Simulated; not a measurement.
# Se4Cr2Cu2, PBE: a self-consistent calculation at fixed positions

Program: an electronic-structure code (development build), plane waves with its own PAW datasets. The cell is strained, with displaced atoms. It was generated, and needn't be a real material.

## Input

Lengths are in Å, energies in eV and positions fractional. Keys for the starting density, mixing and convergence are left out.

```yaml
crystal:
  lattice:
    - [5.32401, 3.152813, 0.183172]
    - [-1.74915, 3.108612, 0.066671]
    - [-1.659243, 1.223799, 6.404282]
  atoms:
    - { symbol: Se, position: [0.007127, 0.010541, 0.00705] }
    - { symbol: Se, position: [0.49062, 0.514106, 0.997125] }
    - { symbol: Se, position: [0.063076, 0.804711, 0.384892] }
    - { symbol: Se, position: [0.559323, 0.307428, 0.398018] }
    - { symbol: Cr, position: [0.357569, 0.897087, 0.221462] }
    - { symbol: Cr, position: [0.87507, 0.399899, 0.212838] }
    - { symbol: Cu, position: [0.142631, 0.619069, 0.779869] }
    - { symbol: Cu, position: [0.630708, 0.111714, 0.781563] }
kpoints:
  mp_grid: { grid: [3, 5, 3], shift: [0.0, 0.0, 0.5] }
magnetization:
  spin_polarized: false
scf:
  occupations: { method: fermi_dirac }
  lower_state_search: "off"
hamiltonian:
  pseudopotentials: { kind: paw }
  xc: pbe
basis:
  ecutwfc: 420
```

## Result

- Free energy: -41880.2164 eV per cell, -5235.0270 eV per atom (its zero depends on the PAW datasets)
- Energy extrapolated to zero smearing: -41880.0989 eV per cell
- Valence electrons: 130
- k-points at the start of the run: 23
- Spin: not polarised

Electrons near each atom are the smooth valence density's integral over a sphere (radii in Å: Se 1.40, Cr 1.40, Cu 1.40). The spheres may overlap, only waves up to 11 Å⁻¹ are summed, and the values aren't ionic charges.

| Atom | Electrons |
|---|---|
| Se 1 | 15.47 |
| Se 2 | 15.35 |
| Se 3 | 15.55 |
| Se 4 | 15.33 |
| Cr 5 | 13.91 |
| Cr 6 | 13.80 |
| Cu 7 | 18.44 |
| Cu 8 | 18.44 |

Long-wave Fourier components of the smooth valence density, as its integral over the cell times exp(-iG·r), in electrons:

| h k l | d, Å | Re | Im |
|---|---|---|---|
| 0 0 1 | 6.390 | 18.4 | -8.48 |
| 1 0 0 | 6.156 | -0.10 | -3.60 |
| 1 0 -1 | 4.680 | 1.66 | 2.15 |
| 1 0 1 | 4.222 | 0.43 | -4.35 |
| 0 1 1 | 3.466 | 0.49 | 0.05 |
| 0 1 0 | 3.402 | 0.20 | 1.02 |
| 0 0 2 | 3.195 | -18.5 | 24.9 |
| 2 0 0 | 3.078 | 31.5 | -25.1 |
| 1 1 0 | 3.046 | 35.2 | 25.0 |
| 1 -1 -1 | 3.023 | 34.2 | 28.8 |
| 1 1 1 | 3.017 | -26.9 | -19.8 |
| 1 0 -2 | 2.963 | -2.23 | 3.70 |
| 1 -1 0 | 2.913 | -26.1 | -19.3 |
| 2 0 -1 | 2.892 | -28.0 | 22.0 |

This state isn't known to be the ground state.
